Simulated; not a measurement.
# Cl6K2Ti, PBE: a self-consistent calculation at fixed positions

Program: an electronic-structure code (development build), plane waves with its own PAW datasets. The cell is strained, with displaced atoms. It was generated, and needn't be a real material.

## Input

Lengths are in Å, energies in eV and positions fractional. Keys for the starting density, mixing and convergence are left out.

```yaml
crystal:
  lattice:
    - [-0.02795, 4.777666, 4.913872]
    - [4.918346, -0.135387, 5.021309]
    - [4.866795, 4.833552, -0.083836]
  atoms:
    - { symbol: Cl, position: [0.7615, 0.234073, 0.24896] }
    - { symbol: Cl, position: [0.234342, 0.751486, 0.24991] }
    - { symbol: Cl, position: [0.241031, 0.756087, 0.759284] }
    - { symbol: Cl, position: [0.756201, 0.24069, 0.767187] }
    - { symbol: Cl, position: [0.238687, 0.236146, 0.765344] }
    - { symbol: Cl, position: [0.763597, 0.758153, 0.240164] }
    - { symbol: K, position: [0.245104, 0.250749, 0.247135] }
    - { symbol: K, position: [0.753572, 0.755165, 0.742564] }
    - { symbol: Ti, position: [0.996486, 0.998925, 0.008331] }
kpoints:
  mp_grid: { grid: [3, 3, 3], shift: [0.5, 0.0, 0.0] }
magnetization:
  spin_polarized: false
scf:
  occupations: { method: fermi_dirac }
  lower_state_search: "off"
hamiltonian:
  pseudopotentials: { kind: paw }
  xc: pbe
basis:
  ecutwfc: 420
```

## Result

- Free energy: -12068.3243 eV per cell, -1340.9249 eV per atom (its zero depends on the PAW datasets)
- Energy extrapolated to zero smearing: -12068.3242 eV per cell
- Valence electrons: 72
- k-points at the start of the run: 14
- Spin: not polarised

Electrons near each atom are the smooth valence density's integral over a sphere (radii in Å: Cl 1.28, K 1.40, Ti 1.40). The spheres may overlap, only waves up to 11 Å⁻¹ are summed, and the values aren't ionic charges.

| Atom | Electrons |
|---|---|
| Cl 1 | 6.23 |
| Cl 2 | 6.23 |
| Cl 3 | 6.21 |
| Cl 4 | 6.22 |
| Cl 5 | 6.22 |
| Cl 6 | 6.22 |
| K 7 | 7.78 |
| K 8 | 7.79 |
| Ti 9 | 10.99 |

Long-wave Fourier components of the smooth valence density, as its integral over the cell times exp(-iG·r), in electrons:

| h k l | d, Å | Re | Im |
|---|---|---|---|
| 0 1 0 | 5.804 | 12.3 | 0.14 |
| 0 0 1 | 5.723 | 11.7 | -0.56 |
| 1 0 0 | 5.639 | 12.8 | 0.20 |
| 1 1 1 | 5.595 | 11.8 | -0.22 |
| 1 1 0 | 5.007 | 6.82 | 1.22 |
| 0 1 1 | 4.906 | 6.68 | -1.00 |
| 1 0 1 | 4.870 | 6.71 | -1.17 |
| 0 1 -1 | 3.560 | 10.9 | -0.61 |
| 1 2 1 | 3.512 | 10.9 | -0.27 |
| 1 0 -1 | 3.497 | 10.8 | 0.74 |
| 1 -1 0 | 3.485 | 10.9 | 0.46 |
| 1 1 2 | 3.429 | 10.8 | 0.45 |
| 2 1 1 | 3.425 | 10.9 | 0.01 |
| 1 2 0 | 3.047 | 5.60 | 0.27 |

This state isn't known to be the ground state.
